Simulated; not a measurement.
# FLuPd2, r2SCAN: a self-consistent calculation at fixed positions

Program: an electronic-structure code (development build), plane waves with its own PAW datasets. The cell is a known structure type with other elements put in, then strained and with its atoms displaced. It was generated, and needn't be a real material.

## Input

Lengths are in Å, energies in eV and positions fractional. Keys for the starting density, mixing and convergence are left out.

```yaml
crystal:
  lattice:
    - [-0.010591, 3.146858, 3.141907]
    - [3.136188, -0.00615, 3.137467]
    - [3.142144, 3.148374, -0.012107]
  atoms:
    - { symbol: F, position: [0.478912, 0.534632, 0.480562] }
    - { symbol: Lu, position: [0.00017, 0.993917, 0.006064] }
    - { symbol: Pd, position: [0.256508, 0.258282, 0.231953] }
    - { symbol: Pd, position: [0.765773, 0.736314, 0.760196] }
kpoints:
  mp_grid: { grid: [5, 5, 5], shift: [0.0, 0.0, 0.0] }
magnetization:
  spin_polarized: false
scf:
  occupations: { method: fermi_dirac }
  lower_state_search: "off"
hamiltonian:
  pseudopotentials: { kind: paw }
  xc: r2scan
basis:
  ecutwfc: 500
```

## Result

- Free energy: -29525.4967 eV per cell, -7381.3742 eV per atom (its zero depends on the PAW datasets)
- Energy extrapolated to zero smearing: -29525.4702 eV per cell
- Valence electrons: 68
- k-points at the start of the run: 63
- Spin: not polarised

Electrons near each atom are the smooth valence density's integral over a sphere (radii in Å: F 0.96, Lu 1.40, Pd 1.40). The spheres may overlap, only waves up to 11 Å⁻¹ are summed, and the values aren't ionic charges.

| Atom | Electrons |
|---|---|
| F 1 | 6.64 |
| Lu 2 | 23.10 |
| Pd 3 | 17.35 |
| Pd 4 | 17.35 |

Long-wave Fourier components of the smooth valence density, as its integral over the cell times exp(-iG·r), in electrons:

| h k l | d, Å | Re | Im |
|---|---|---|---|
| 0 0 1 | 3.641 | 15.4 | -1.38 |
| 1 0 0 | 3.639 | 13.8 | -0.85 |
| 0 1 0 | 3.632 | 11.3 | 1.96 |
| 1 1 1 | 3.623 | 11.7 | -0.20 |
| 1 0 1 | 3.151 | -0.99 | 1.78 |
| 1 1 0 | 3.146 | -0.96 | 1.48 |
| 0 1 1 | 3.144 | -0.97 | -1.53 |
| 1 0 -1 | 2.230 | 35.6 | -1.08 |
| 0 1 -1 | 2.229 | 35.2 | -0.55 |
| 1 -1 0 | 2.227 | 35.2 | -0.52 |
| 1 1 2 | 2.224 | 35.4 | 0.10 |
| 2 1 1 | 2.223 | 35.4 | -0.98 |
| 1 2 1 | 2.218 | 35.4 | -0.47 |
| 1 1 -1 | 1.901 | 6.36 | 1.81 |

This state isn't known to be the ground state.
